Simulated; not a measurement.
# S4CdAl2, PBE: a self-consistent calculation at fixed positions

Program: an electronic-structure code (development build), plane waves with its own PAW datasets. The cell matches entry 1537364 of the Crystallography Open Database, at 1.024 times its volume per atom.

## Input

Lengths are in Å, energies in eV and positions fractional. Keys for the starting density, mixing and convergence are left out.

```yaml
crystal:
  lattice:
    - [0.0, 5.608363, 0.0]
    - [5.608363, 0.0, 0.0]
    - [2.804182, 2.804182, -5.201142]
  atoms:
    - { symbol: S, position: [0.37, 0.38, 0.74] }
    - { symbol: S, position: [0.62, 0.11, 0.26] }
    - { symbol: S, position: [0.89, 0.88, 0.74] }
    - { symbol: S, position: [0.12, 0.63, 0.26] }
    - { symbol: Cd, position: [0.5, 0.5, 0.0] }
    - { symbol: Al, position: [0.75, 0.25, 0.5] }
    - { symbol: Al, position: [0.0, 0.0, 0.0] }
kpoints:
  mp_grid: { grid: [4, 4, 4], shift: [0.0, 0.0, 0.5] }
magnetization:
  spin_polarized: false
scf:
  occupations: { method: fermi_dirac }
  lower_state_search: "off"
hamiltonian:
  pseudopotentials: { kind: paw }
  xc: pbe
basis:
  ecutwfc: 420
```

## Result

- Free energy: -12943.9779 eV per cell, -1849.1397 eV per atom (its zero depends on the PAW datasets)
- Energy extrapolated to zero smearing: -12943.9779 eV per cell
- Valence electrons: 50
- k-points at the start of the run: 12
- Spin: not polarised

Electrons near each atom are the smooth valence density's integral over a sphere (radii in Å: S 1.32, Cd 1.40, Al 1.40). The spheres may overlap, only waves up to 11 Å⁻¹ are summed, and the values aren't ionic charges.

| Atom | Electrons |
|---|---|
| S 1 | 5.39 |
| S 2 | 5.39 |
| S 3 | 5.39 |
| S 4 | 5.39 |
| Cd 5 | 18.94 |
| Al 6 | 2.12 |
| Al 7 | 2.13 |

Long-wave Fourier components of the smooth valence density, as its integral over the cell times exp(-iG·r), in electrons:

| h k l | d, Å | Re | Im |
|---|---|---|---|
| 0 0 1 | 5.201 | 16.0 | 0.00 |
| 0 1 0 | 4.937 | -15.0 | -1.03 |
| 1 0 0 | 4.937 | -15.0 | 1.03 |
| 0 1 1 | 4.937 | -15.0 | 1.03 |
| 1 0 1 | 4.937 | -15.0 | -1.03 |
| 1 1 1 | 3.966 | 15.5 | 0.00 |
| 1 -1 0 | 3.966 | 15.5 | 0.00 |
| 1 1 0 | 3.154 | 15.0 | 11.6 |
| 1 -1 1 | 3.154 | 15.0 | 11.6 |
| 1 -1 -1 | 3.154 | 15.0 | -11.6 |
| 1 1 2 | 3.154 | 15.0 | -11.6 |
| 0 1 2 | 2.949 | -13.2 | -0.45 |
| 0 1 -1 | 2.949 | -13.2 | 0.45 |
| 1 0 2 | 2.949 | -13.2 | 0.45 |

This state isn't known to be the ground state.
